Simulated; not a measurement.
# Tl3AsS3, PBE: a self-consistent calculation at fixed positions

Program: an electronic-structure code (development build), plane waves with its own PAW datasets. The cell is strained, with displaced atoms. It was generated, and needn't be a real material.

## Input

Lengths are in Å, energies in eV and positions fractional. Keys for the starting density, mixing and convergence are left out.

```yaml
crystal:
  lattice:
    - [5.829475, -0.096623, 0.018465]
    - [-1.687041, 5.697824, -0.098218]
    - [-1.542665, -2.194489, 5.315182]
  atoms:
    - { symbol: Tl, position: [0.001111, 0.998382, 0.630849] }
    - { symbol: Tl, position: [0.583781, 0.973854, 0.972416] }
    - { symbol: Tl, position: [0.004101, 0.600331, 0.006207] }
    - { symbol: As, position: [0.461221, 0.449242, 0.46766] }
    - { symbol: S, position: [0.408396, 0.421703, 0.047616] }
    - { symbol: S, position: [0.063438, 0.436271, 0.430402] }
    - { symbol: S, position: [0.450756, 0.059242, 0.443732] }
kpoints:
  mp_grid: { grid: [4, 4, 4], shift: [0.5, 0.5, 0.5] }
magnetization:
  spin_polarized: false
scf:
  occupations: { method: gaussian, width: 0.1153 }
  lower_state_search: "off"
hamiltonian:
  pseudopotentials: { kind: paw }
  xc: pbe
basis:
  ecutwfc: 420
```

## Result

- Free energy: -41896.5094 eV per cell, -5985.2156 eV per atom (its zero depends on the PAW datasets)
- Energy extrapolated to zero smearing: -41896.5094 eV per cell
- Valence electrons: 72
- k-points at the start of the run: 32
- Spin: not polarised

Electrons near each atom are the smooth valence density's integral over a sphere (radii in Å: Tl 1.40, As 1.40, S 1.32). The spheres may overlap, only waves up to 11 Å⁻¹ are summed, and the values aren't ionic charges.

| Atom | Electrons |
|---|---|
| Tl 1 | 11.20 |
| Tl 2 | 11.18 |
| Tl 3 | 11.21 |
| As 4 | 14.09 |
| S 5 | 5.26 |
| S 6 | 5.30 |
| S 7 | 5.29 |

Long-wave Fourier components of the smooth valence density, as its integral over the cell times exp(-iG·r), in electrons:

| h k l | d, Å | Re | Im |
|---|---|---|---|
| 0 0 1 | 5.283 | -3.29 | 1.41 |
| 0 1 0 | 5.196 | -4.12 | -1.80 |
| 1 0 0 | 5.165 | -4.78 | -3.91 |
| 0 1 -1 | 4.783 | 5.40 | -0.80 |
| 1 -1 0 | 4.743 | 4.49 | 0.29 |
| 1 0 -1 | 4.657 | 6.60 | -0.49 |
| 1 -1 1 | 3.573 | -22.0 | 5.27 |
| 1 -1 -1 | 3.488 | -20.3 | -2.34 |
| 1 1 -1 | 3.449 | -22.1 | -0.48 |
| 1 0 1 | 3.154 | 1.27 | 12.6 |
| 0 1 1 | 3.131 | 1.19 | 18.7 |
| 1 1 0 | 3.092 | -0.90 | 14.8 |
| 0 1 -2 | 2.862 | -11.5 | 6.39 |
| 1 -2 0 | 2.823 | -6.99 | 11.1 |

This state isn't known to be the ground state.
